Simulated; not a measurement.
# Ca2ZnCl6, r2SCAN: a self-consistent calculation at fixed positions

Program: an electronic-structure code (development build), plane waves with its own PAW datasets. The cell is a known structure type with other elements put in, then strained and with its atoms displaced. It was generated, and needn't be a real material.

## Input

Lengths are in Å, energies in eV and positions fractional. Keys for the starting density, mixing and convergence are left out.

```yaml
crystal:
  lattice:
    - [-0.015702, 4.648703, 4.647518]
    - [4.625379, -0.003392, 4.635208]
    - [4.614289, 4.625303, 0.007698]
  atoms:
    - { symbol: Ca, position: [0.267405, 0.225848, 0.248076] }
    - { symbol: Ca, position: [0.712281, 0.726567, 0.773849] }
    - { symbol: Zn, position: [0.024183, 0.973174, 0.014073] }
    - { symbol: Cl, position: [0.783982, 0.212028, 0.219359] }
    - { symbol: Cl, position: [0.283564, 0.727081, 0.220838] }
    - { symbol: Cl, position: [0.195508, 0.762411, 0.771234] }
    - { symbol: Cl, position: [0.769563, 0.22877, 0.744376] }
    - { symbol: Cl, position: [0.24299, 0.214998, 0.805221] }
    - { symbol: Cl, position: [0.755825, 0.781916, 0.238243] }
kpoints:
  mp_grid: { grid: [4, 4, 4], shift: [0.0, 0.0, 0.0] }
magnetization:
  spin_polarized: false
scf:
  occupations: { method: fermi_dirac }
  lower_state_search: "off"
hamiltonian:
  pseudopotentials: { kind: paw }
  xc: r2scan
basis:
  ecutwfc: 500
```

## Result

- Free energy: -13485.5505 eV per cell, -1498.3945 eV per atom (its zero depends on the PAW datasets)
- Energy extrapolated to zero smearing: -13485.5505 eV per cell
- Valence electrons: 74
- k-points at the start of the run: 36
- Spin: not polarised

Electrons near each atom are the smooth valence density's integral over a sphere (radii in Å: Ca 1.40, Zn 1.40, Cl 1.28). The spheres may overlap, only waves up to 11 Å⁻¹ are summed, and the values aren't ionic charges.

| Atom | Electrons |
|---|---|
| Ca 1 | 8.12 |
| Ca 2 | 8.15 |
| Zn 3 | 12.63 |
| Cl 4 | 6.43 |
| Cl 5 | 6.36 |
| Cl 6 | 6.37 |
| Cl 7 | 6.29 |
| Cl 8 | 6.38 |
| Cl 9 | 6.38 |

Long-wave Fourier components of the smooth valence density, as its integral over the cell times exp(-iG·r), in electrons:

| h k l | d, Å | Re | Im |
|---|---|---|---|
| 1 0 0 | 5.371 | 10.6 | -1.38 |
| 0 1 0 | 5.352 | 14.4 | 1.86 |
| 1 1 1 | 5.347 | 13.0 | -0.44 |
| 0 0 1 | 5.335 | 16.7 | -1.14 |
| 1 0 1 | 4.639 | 5.80 | -2.14 |
| 1 1 0 | 4.638 | 7.08 | -1.82 |
| 0 1 1 | 4.628 | 6.63 | -0.19 |
| 2 1 1 | 3.287 | 11.4 | 3.91 |
| 1 -1 0 | 3.286 | 12.9 | -1.30 |
| 1 0 -1 | 3.277 | 12.8 | -2.57 |
| 1 2 1 | 3.274 | 12.5 | 4.93 |
| 0 1 -1 | 3.272 | 12.8 | 3.93 |
| 1 1 2 | 3.267 | 12.6 | -5.65 |
| 2 0 1 | 2.804 | 11.9 | -2.45 |

This state isn't known to be the ground state.
